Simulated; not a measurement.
# Ba2Sb2Li2, HSE06: a self-consistent calculation at fixed positions

Program: an electronic-structure code (development build), plane waves with its own PAW datasets. The cell is strained, with displaced atoms. It was generated, and needn't be a real material.

## Input

Lengths are in Å, energies in eV and positions fractional. Keys for the starting density, mixing and convergence are left out.

```yaml
crystal:
  lattice:
    - [4.874948, 0.000804, -0.000825]
    - [-2.436778, 4.222385, 0.002286]
    - [-0.001517, 0.003983, 8.974382]
  atoms:
    - { symbol: Ba, position: [0.977983, 0.970453, 0.00214] }
    - { symbol: Ba, position: [0.018399, 0.986177, 0.482461] }
    - { symbol: Sb, position: [0.693325, 0.304476, 0.239566] }
    - { symbol: Sb, position: [0.350671, 0.672272, 0.740097] }
    - { symbol: Li, position: [0.297478, 0.620851, 0.247266] }
    - { symbol: Li, position: [0.679532, 0.30611, 0.750711] }
kpoints:
  mp_grid: { grid: [3, 3, 1], shift: [0, 0, 0] }
magnetization:
  spin_polarized: false
scf:
  occupations: { method: fermi_dirac }
hamiltonian:
  pseudopotentials: { kind: paw }
  xc: hse06
basis:
  ecutwfc: 420
```

## Result

The hybrid ran on the mesh above. Its free energy and density were then corrected to a 4×4×2 mesh, by adding the change that a PBE run showed between the two meshes.

- Free energy: -25301.9638 eV per cell, -4216.9940 eV per atom (its zero depends on the PAW datasets)
- Valence electrons: 56
- k-points at the start of the run: 5
- Spin: not polarised

Electrons near each atom are the smooth valence density's integral over a sphere (radii in Å: Ba 1.40, Sb 1.40, Li 1.40). The spheres may overlap, only waves up to 11 Å⁻¹ are summed, and the values aren't ionic charges.

| Atom | Electrons |
|---|---|
| Ba 1 | 7.36 |
| Ba 2 | 7.35 |
| Sb 3 | 13.26 |
| Sb 4 | 13.20 |
| Li 5 | 2.72 |
| Li 6 | 2.66 |

Long-wave Fourier components of the smooth valence density, as the integral over the cell of the density times exp(-iG·r), in electrons:

| h k l | d, Å | Re | Im |
|---|---|---|---|
| 0 0 1 | 8.974 | 0.16 | -1.02 |
| 0 0 2 | 4.487 | -16.3 | -1.94 |
| 0 1 0 | 4.223 | -0.62 | 0.27 |
| 1 0 0 | 4.223 | -1.36 | 1.52 |
| 1 -1 0 | 4.221 | -5.32 | 1.96 |
| 0 1 1 | 3.822 | -16.1 | -1.98 |
| 1 0 1 | 3.821 | 14.9 | -1.09 |
| 1 -1 -1 | 3.821 | 13.1 | -2.71 |
| 1 0 -1 | 3.821 | -14.6 | 5.89 |
| 0 1 -1 | 3.820 | 16.1 | 0.48 |
| 1 -1 1 | 3.819 | -13.4 | 2.15 |
| 0 1 2 | 3.076 | 16.1 | 3.64 |
| 1 -1 -2 | 3.076 | 19.5 | -5.63 |
| 1 0 2 | 3.075 | 17.0 | 0.73 |

This state isn't known to be the ground state.
